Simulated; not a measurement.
# Al2S8P2, revPBE: a self-consistent calculation at fixed positions

Program: an electronic-structure code (development build), plane waves with its own PAW datasets. The cell matches entry 1528186 of the Crystallography Open Database, at 0.971 times its volume per atom.

## Input

Lengths are in Å, energies in eV and positions fractional. Keys for the starting density, mixing and convergence are left out.

```yaml
crystal:
  lattice:
    - [5.55424322, 0.0, 0.0]
    - [0.0, 5.6136469, 0.0]
    - [0.0, 0.0, 8.96005369]
  atoms:
    - { symbol: Al, position: [0.5, 0.0, 0.5] }
    - { symbol: S, position: [0.2, 0.26, 0.125] }
    - { symbol: S, position: [0.8, 0.74, 0.125] }
    - { symbol: S, position: [0.2, 0.74, 0.875] }
    - { symbol: S, position: [0.8, 0.26, 0.875] }
    - { symbol: Al, position: [0.0, 0.0, 0.0] }
    - { symbol: S, position: [0.74, 0.8, 0.63] }
    - { symbol: S, position: [0.26, 0.2, 0.63] }
    - { symbol: S, position: [0.74, 0.2, 0.37] }
    - { symbol: S, position: [0.26, 0.8, 0.37] }
    - { symbol: P, position: [0.0, 0.5, 0.0] }
    - { symbol: P, position: [0.0, 0.0, 0.5] }
kpoints:
  mp_grid: { grid: [3, 3, 2], shift: [0.5, 0.5, 0.0] }
magnetization:
  spin_polarized: false
scf:
  occupations: { method: fermi_dirac }
  lower_state_search: "off"
hamiltonian:
  pseudopotentials: { kind: paw }
  xc: revpbe
basis:
  ecutwfc: 420
```

## Result

- Free energy: -9836.7873 eV per cell, -819.7323 eV per atom (its zero depends on the PAW datasets)
- Energy extrapolated to zero smearing: -9836.7872 eV per cell
- Valence electrons: 64
- k-points at the start of the run: 8
- Spin: not polarised

Electrons near each atom are the smooth valence density's integral over a sphere (radii in Å: Al 1.40, S 1.32, P 1.39). The spheres may overlap, only waves up to 11 Å⁻¹ are summed, and the values aren't ionic charges.

| Atom | Electrons |
|---|---|
| Al 1 | 3.42 |
| S 2 | 5.54 |
| S 3 | 5.54 |
| S 4 | 5.54 |
| S 5 | 5.54 |
| Al 6 | 3.07 |
| S 7 | 5.47 |
| S 8 | 5.47 |
| S 9 | 5.47 |
| S 10 | 5.47 |
| P 11 | 5.48 |
| P 12 | 5.00 |

Long-wave Fourier components of the smooth valence density, as its integral over the cell times exp(-iG·r), in electrons:

| h k l | d, Å | Re | Im |
|---|---|---|---|
| 0 0 1 | 8.960 | 0.52 | 0.00 |
| 0 1 0 | 5.614 | 8.24 | 0.00 |
| 1 0 0 | 5.554 | 11.8 | 0.00 |
| 0 1 1 | 4.757 | -10.7 | 0.00 |
| 0 1 -1 | 4.757 | -10.7 | 0.00 |
| 1 0 1 | 4.721 | 7.48 | 0.00 |
| 1 0 -1 | 4.721 | 7.48 | 0.00 |
| 0 0 2 | 4.480 | 7.93 | 0.00 |
| 1 1 0 | 3.948 | -0.66 | 0.00 |
| 1 -1 0 | 3.948 | -0.66 | 0.00 |
| 1 1 1 | 3.613 | -2.60 | -0.26 |
| 1 1 -1 | 3.613 | -2.60 | 0.26 |
| 1 -1 1 | 3.613 | -2.60 | 0.26 |
| 1 -1 -1 | 3.613 | -2.60 | -0.26 |

This state isn't known to be the ground state.
